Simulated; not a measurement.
# Al8, HSE06: a self-consistent calculation at fixed positions

Program: an electronic-structure code (development build), plane waves with its own PAW datasets. The cell is strained, with displaced atoms. It was generated, and needn't be a real material.

## Input

Lengths are in Å, energies in eV and positions fractional. Keys for the starting density, mixing and convergence are left out.

```yaml
crystal:
  lattice:
    - [-0.057371, 4.161576, 4.42936]
    - [4.064435, 4.033551, 0.070654]
    - [-2.098066, 4.064074, -2.088492]
  atoms:
    - { symbol: Al, position: [0.996004, 0.973622, 0.988675] }
    - { symbol: Al, position: [0.497128, 0.009495, 0.001284] }
    - { symbol: Al, position: [0.484867, 0.549465, 0.026965] }
    - { symbol: Al, position: [0.733622, 0.741182, 0.494965] }
    - { symbol: Al, position: [0.001085, 0.468083, 0.085258] }
    - { symbol: Al, position: [0.288198, 0.775175, 0.513317] }
    - { symbol: Al, position: [0.284631, 0.229581, 0.496438] }
    - { symbol: Al, position: [0.810521, 0.263744, 0.463136] }
kpoints:
  mp_grid: { grid: [2, 2, 2], shift: [0, 0, 0] }
magnetization:
  spin_polarized: false
scf:
  occupations: { method: cold, width: 0.0252 }
hamiltonian:
  pseudopotentials: { kind: paw }
  xc: hse06
basis:
  ecutwfc: 420
```

## Result

The hybrid ran on the mesh above. Its free energy and density were then corrected to a 4×4×4 mesh, by adding the change that a PBE run showed between the two meshes.

- Free energy: -4301.1008 eV per cell, -537.6376 eV per atom (its zero depends on the PAW datasets)
- Valence electrons: 24
- k-points at the start of the run: 8
- Spin: not polarised

Electrons near each atom are the smooth valence density's integral over a sphere (radii in Å: Al 1.40). The spheres may overlap, only waves up to 11 Å⁻¹ are summed, and the values aren't ionic charges.

| Atom | Electrons |
|---|---|
| Al 1 | 1.97 |
| Al 2 | 2.01 |
| Al 3 | 2.00 |
| Al 4 | 2.10 |
| Al 5 | 2.17 |
| Al 6 | 2.10 |
| Al 7 | 2.06 |
| Al 8 | 2.15 |

Long-wave Fourier components of the smooth valence density, as its integral over the cell times exp(-iG·r), in electrons:

| h k l | d, Å | Re | Im |
|---|---|---|---|
| 1 0 0 | 5.258 | -0.32 | -0.21 |
| 0 1 0 | 4.936 | 0.32 | 0.37 |
| 1 1 0 | 4.835 | -0.33 | -1.82 |
| 0 0 1 | 4.791 | -0.24 | -1.38 |
| 1 1 1 | 4.078 | 0.06 | 1.45 |
| 1 0 1 | 3.835 | 0.41 | -0.48 |
| 0 1 1 | 3.775 | -0.35 | 1.07 |
| 1 0 -1 | 3.306 | -0.18 | 0.27 |
| 0 1 -1 | 3.177 | 0.30 | -0.37 |
| 1 -1 0 | 2.993 | -0.09 | 0.23 |
| 1 1 -1 | 2.980 | 0.34 | 0.21 |
| 2 1 0 | 2.925 | 0.35 | -0.01 |
| 2 1 1 | 2.858 | -0.22 | 0.32 |
| 1 2 0 | 2.758 | 0.03 | 0.48 |

This state isn't known to be the ground state.
